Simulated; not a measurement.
# Au6Ge2Sr2, PBEsol: a self-consistent calculation at fixed positions

Program: an electronic-structure code (development build), plane waves with its own PAW datasets. The cell matches entry 4117645 of the Crystallography Open Database, at 1.026 times its volume per atom.

## Input

Lengths are in Å, energies in eV and positions fractional. Keys for the starting density, mixing and convergence are left out.

```yaml
crystal:
  lattice:
    - [6.328895, 0.0, 0.0]
    - [0.0, 6.328895, 0.0]
    - [0.0, 0.0, 5.542386]
  atoms:
    - { symbol: Au, position: [0.0, 0.5, 0.5] }
    - { symbol: Au, position: [0.0, 0.0, 0.5] }
    - { symbol: Au, position: [0.5, 0.0, 0.5] }
    - { symbol: Au, position: [0.5, 0.5, 0.5] }
    - { symbol: Au, position: [0.25, 0.25, 0.82128] }
    - { symbol: Au, position: [0.75, 0.75, 0.17872] }
    - { symbol: Ge, position: [0.25, 0.25, 0.2683] }
    - { symbol: Ge, position: [0.75, 0.75, 0.7317] }
    - { symbol: Sr, position: [0.25, 0.75, 0.0] }
    - { symbol: Sr, position: [0.75, 0.25, 0.0] }
kpoints:
  mp_grid: { grid: [3, 3, 3], shift: [0.0, 0.0, 0.5] }
magnetization:
  spin_polarized: false
scf:
  occupations: { method: fermi_dirac }
  lower_state_search: "off"
hamiltonian:
  pseudopotentials: { kind: paw }
  xc: pbesol
basis:
  ecutwfc: 420
```

## Result

- Free energy: -93539.1076 eV per cell, -9353.9108 eV per atom (its zero depends on the PAW datasets)
- Energy extrapolated to zero smearing: -93539.0472 eV per cell
- Valence electrons: 162
- k-points at the start of the run: 6
- Spin: not polarised

Electrons near each atom are the smooth valence density's integral over a sphere (radii in Å: Au 1.40, Ge 1.40, Sr 1.40). The spheres may overlap, only waves up to 11 Å⁻¹ are summed, and the values aren't ionic charges.

| Atom | Electrons |
|---|---|
| Au 1 | 17.88 |
| Au 2 | 17.88 |
| Au 3 | 17.88 |
| Au 4 | 17.88 |
| Au 5 | 17.93 |
| Au 6 | 17.93 |
| Ge 7 | 13.19 |
| Ge 8 | 13.19 |
| Sr 9 | 7.96 |
| Sr 10 | 7.96 |

Long-wave Fourier components of the smooth valence density, as its integral over the cell times exp(-iG·r), in electrons:

| h k l | d, Å | Re | Im |
|---|---|---|---|
| 0 0 1 | 5.542 | -38.9 | 0.00 |
| 1 1 0 | 4.475 | -40.1 | 0.00 |
| 1 -1 0 | 4.475 | 40.1 | 0.00 |
| 0 1 1 | 4.170 | 3.94 | 0.00 |
| 0 1 -1 | 4.170 | -3.94 | 0.00 |
| 1 0 1 | 4.170 | 3.94 | 0.00 |
| 1 0 -1 | 4.170 | -3.94 | 0.00 |
| 1 1 1 | 3.482 | 1.58 | 0.00 |
| 1 1 -1 | 3.482 | 1.58 | 0.00 |
| 1 -1 1 | 3.482 | -1.58 | 0.00 |
| 1 -1 -1 | 3.482 | -1.58 | 0.00 |
| 0 2 0 | 3.164 | -5.08 | 0.00 |
| 2 0 0 | 3.164 | -5.08 | 0.00 |
| 0 0 2 | 2.771 | 20.3 | 0.00 |

This state isn't known to be the ground state.
